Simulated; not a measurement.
# Cr4Si4, a composed functional: a self-consistent calculation at fixed positions

Program: an electronic-structure code (development build), plane waves with its own PAW datasets. The cell matches entry 1010034 of the Crystallography Open Database, at 1.045 times its volume per atom.

## Input

Lengths are in Å, energies in eV and positions fractional. Keys for the starting density, mixing and convergence are left out.

```yaml
crystal:
  lattice:
    - [4.68777354, 0.0, 0.0]
    - [0.0, 4.68777354, 0.0]
    - [0.0, 0.0, 4.68777354]
  atoms:
    - { symbol: Cr, position: [0.136, 0.136, 0.136] }
    - { symbol: Cr, position: [0.364, 0.864, 0.636] }
    - { symbol: Cr, position: [0.636, 0.364, 0.864] }
    - { symbol: Cr, position: [0.864, 0.636, 0.364] }
    - { symbol: Si, position: [0.846, 0.846, 0.846] }
    - { symbol: Si, position: [0.654, 0.154, 0.346] }
    - { symbol: Si, position: [0.346, 0.654, 0.154] }
    - { symbol: Si, position: [0.154, 0.346, 0.654] }
kpoints:
  mp_grid: { grid: [4, 4, 4], shift: [0.0, 0.0, 0.0] }
magnetization:
  spin_polarized: false
scf:
  occupations: { method: fermi_dirac, width: 0.1053 }
  lower_state_search: "off"
hamiltonian:
  pseudopotentials: { kind: paw }
  xc:
    exchange: { pbe: { weight: 1.0, kappa: 0.622, mu: 0.1163 } }
    correlation: pbe
basis:
  ecutwfc: 420
```

## Result

- Free energy: -15839.5484 eV per cell, -1979.9435 eV per atom (its zero depends on the PAW datasets)
- Energy extrapolated to zero smearing: -15839.3783 eV per cell
- Valence electrons: 72
- k-points at the start of the run: 11
- Spin: not polarised

Electrons near each atom are the smooth valence density's integral over a sphere (radii in Å: Cr 1.40, Si 1.40). The spheres may overlap, only waves up to 11 Å⁻¹ are summed, and the values aren't ionic charges.

| Atom | Electrons |
|---|---|
| Cr 1 | 13.76 |
| Cr 2 | 13.76 |
| Cr 3 | 13.76 |
| Cr 4 | 13.76 |
| Si 5 | 3.71 |
| Si 6 | 3.71 |
| Si 7 | 3.71 |
| Si 8 | 3.71 |

Long-wave Fourier components of the smooth valence density, as its integral over the cell times exp(-iG·r), in electrons:

| h k l | d, Å | Re | Im |
|---|---|---|---|
| 0 1 1 | 3.315 | 0.00 | -17.3 |
| 0 1 -1 | 3.315 | 0.00 | -17.3 |
| 1 0 1 | 3.315 | 0.00 | -17.3 |
| 1 0 -1 | 3.315 | 0.00 | 17.3 |
| 1 1 0 | 3.315 | 0.00 | -17.3 |
| 1 -1 0 | 3.315 | 0.00 | -17.3 |
| 1 1 1 | 2.707 | 10.5 | 13.2 |
| 1 1 -1 | 2.707 | 10.5 | -13.2 |
| 1 -1 1 | 2.707 | 10.5 | -13.2 |
| 1 -1 -1 | 2.707 | 10.5 | 13.2 |
| 0 0 2 | 2.344 | -4.64 | 0.00 |
| 0 2 0 | 2.344 | -4.64 | 0.00 |
| 2 0 0 | 2.344 | -4.64 | 0.00 |
| 0 1 2 | 2.096 | 0.00 | -17.6 |

This state isn't known to be the ground state.
